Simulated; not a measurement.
# HgVF4, B3LYP: a self-consistent calculation at fixed positions

Program: an electronic-structure code (development build), plane waves with its own PAW datasets. The cell is a known structure type with other elements put in, at an estimated volume. It was generated, and needn't be a real material.

## Input

Lengths are in Å, energies in eV and positions fractional. Keys for the starting density, mixing and convergence are left out.

```yaml
crystal:
  lattice:
    - [3.58003138, 0.0, 0.0]
    - [0.0, 3.58003138, 0.0]
    - [0.0, 0.0, 6.29213224]
  atoms:
    - { symbol: Hg, position: [0.5, 0.5, 0.5] }
    - { symbol: V, position: [0.0, 0.0, 0.0], spin: 2.0 }
    - { symbol: F, position: [0.5, 0.0, 0.0] }
    - { symbol: F, position: [0.0, 0.5, 0.0] }
    - { symbol: F, position: [0.0, 0.0, 0.2737] }
    - { symbol: F, position: [0.0, 0.0, 0.7263] }
kpoints:
  mp_grid: { grid: [5, 5, 3], shift: [0, 0, 0] }
magnetization:
  spin_polarized: true
scf:
  occupations: { method: fermi_dirac }
hamiltonian:
  pseudopotentials: { kind: paw }
  xc: b3lyp
total_charge: 2
basis:
  ecutwfc: 420
```

## Result

- Free energy: -20006.5034 eV per cell, -3334.4172 eV per atom (its zero depends on the PAW datasets)
- Energy extrapolated to zero smearing: -20006.4930 eV per cell
- Valence electrons: 59
- k-points at the start of the run: 12
- Spin: collinear, with every site's spin moment under 0.01 μB

Electrons near each atom are the smooth valence density's integral over a sphere (radii in Å: Hg 1.40, V 1.40, F 0.96). The spheres may overlap, only waves up to 11 Å⁻¹ are summed, and the values aren't ionic charges.

| Atom | Electrons |
|---|---|
| Hg 1 | 17.88 |
| V 2 | 14.76 |
| F 3 | 6.80 |
| F 4 | 6.80 |
| F 5 | 6.68 |
| F 6 | 6.68 |

Long-wave Fourier components of the smooth valence density, as its integral over the cell times exp(-iG·r), in electrons:

| h k l | d, Å | Re | Im |
|---|---|---|---|
| 0 0 1 | 6.292 | 4.86 | 0.00 |
| 0 1 0 | 3.580 | 6.55 | 0.00 |
| 1 0 0 | 3.580 | 6.55 | 0.00 |
| 0 0 2 | 3.146 | 21.5 | 0.00 |
| 0 1 1 | 3.112 | 19.3 | 0.00 |
| 0 1 -1 | 3.112 | 19.3 | 0.00 |
| 1 0 1 | 3.112 | 19.3 | 0.00 |
| 1 0 -1 | 3.112 | 19.3 | 0.00 |
| 1 1 0 | 2.531 | 17.6 | 0.00 |
| 1 -1 0 | 2.531 | 17.6 | 0.00 |
| 0 1 2 | 2.363 | -12.2 | 0.00 |
| 0 1 -2 | 2.363 | -12.2 | 0.00 |
| 1 0 2 | 2.363 | -12.2 | 0.00 |
| 1 0 -2 | 2.363 | -12.2 | 0.00 |

A later search on this cell and these settings reached a state 24 meV per atom lower, so the state above isn't the ground state. A hybrid can settle in a wrong state on a partly filled d or f shell, so these values are doubtful.
